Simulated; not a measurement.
# La2Fe4, PBE: a self-consistent calculation at fixed positions

Program: an electronic-structure code (development build), plane waves with its own PAW datasets. The cell is a known structure type with other elements put in, at an estimated volume. It was generated, and needn't be a real material.

## Input

Lengths are in Å, energies in eV and positions fractional. Keys for the starting density, mixing and convergence are left out.

```yaml
crystal:
  lattice:
    - [0.0, 3.784421, 3.784421]
    - [3.784421, 0.0, 3.784421]
    - [3.784421, 3.784421, 0.0]
  atoms:
    - { symbol: La, position: [0.0, 0.0, 0.0] }
    - { symbol: La, position: [0.25, 0.25, 0.25] }
    - { symbol: Fe, position: [0.625, 0.625, 0.625] }
    - { symbol: Fe, position: [0.125, 0.625, 0.625] }
    - { symbol: Fe, position: [0.625, 0.625, 0.125] }
    - { symbol: Fe, position: [0.625, 0.125, 0.625] }
kpoints:
  mp_grid: { grid: [4, 4, 4], shift: [0.0, 0.0, 0.0] }
magnetization:
  spin_polarized: false
scf:
  occupations: { method: cold, width: 0.0101 }
  lower_state_search: "off"
hamiltonian:
  pseudopotentials: { kind: paw }
  xc: pbe
basis:
  ecutwfc: 420
```

## Result

- Free energy: -30419.8205 eV per cell, -5069.9701 eV per atom (its zero depends on the PAW datasets)
- Energy extrapolated to zero smearing: -30419.8203 eV per cell
- Valence electrons: 86
- k-points at the start of the run: 8
- Spin: not polarised

Electrons near each atom are the smooth valence density's integral over a sphere (radii in Å: La 1.40, Fe 1.40). The spheres may overlap, only waves up to 11 Å⁻¹ are summed, and the values aren't ionic charges.

| Atom | Electrons |
|---|---|
| La 1 | 8.44 |
| La 2 | 8.44 |
| Fe 3 | 15.58 |
| Fe 4 | 15.58 |
| Fe 5 | 15.58 |
| Fe 6 | 15.58 |

Long-wave Fourier components of the smooth valence density, as its integral over the cell times exp(-iG·r), in electrons:

| h k l | d, Å | Re | Im |
|---|---|---|---|
| 0 0 1 | 4.370 | -12.5 | 12.5 |
| 0 1 0 | 4.370 | -12.5 | 12.5 |
| 1 0 0 | 4.370 | -12.5 | 12.5 |
| 1 1 1 | 4.370 | -12.5 | -12.5 |
| 0 1 -1 | 2.676 | 6.36 | 0.00 |
| 1 0 -1 | 2.676 | 6.36 | 0.00 |
| 1 1 2 | 2.676 | 6.36 | 0.00 |
| 1 2 1 | 2.676 | 6.36 | 0.00 |
| 1 -1 0 | 2.676 | 6.36 | 0.00 |
| 2 1 1 | 2.676 | 6.36 | 0.00 |
| 0 1 2 | 2.282 | 15.5 | 15.5 |
| 0 2 1 | 2.282 | 15.5 | 15.5 |
| 1 0 2 | 2.282 | 15.5 | 15.5 |
| 1 -1 1 | 2.282 | 15.5 | -15.5 |

This state isn't known to be the ground state.
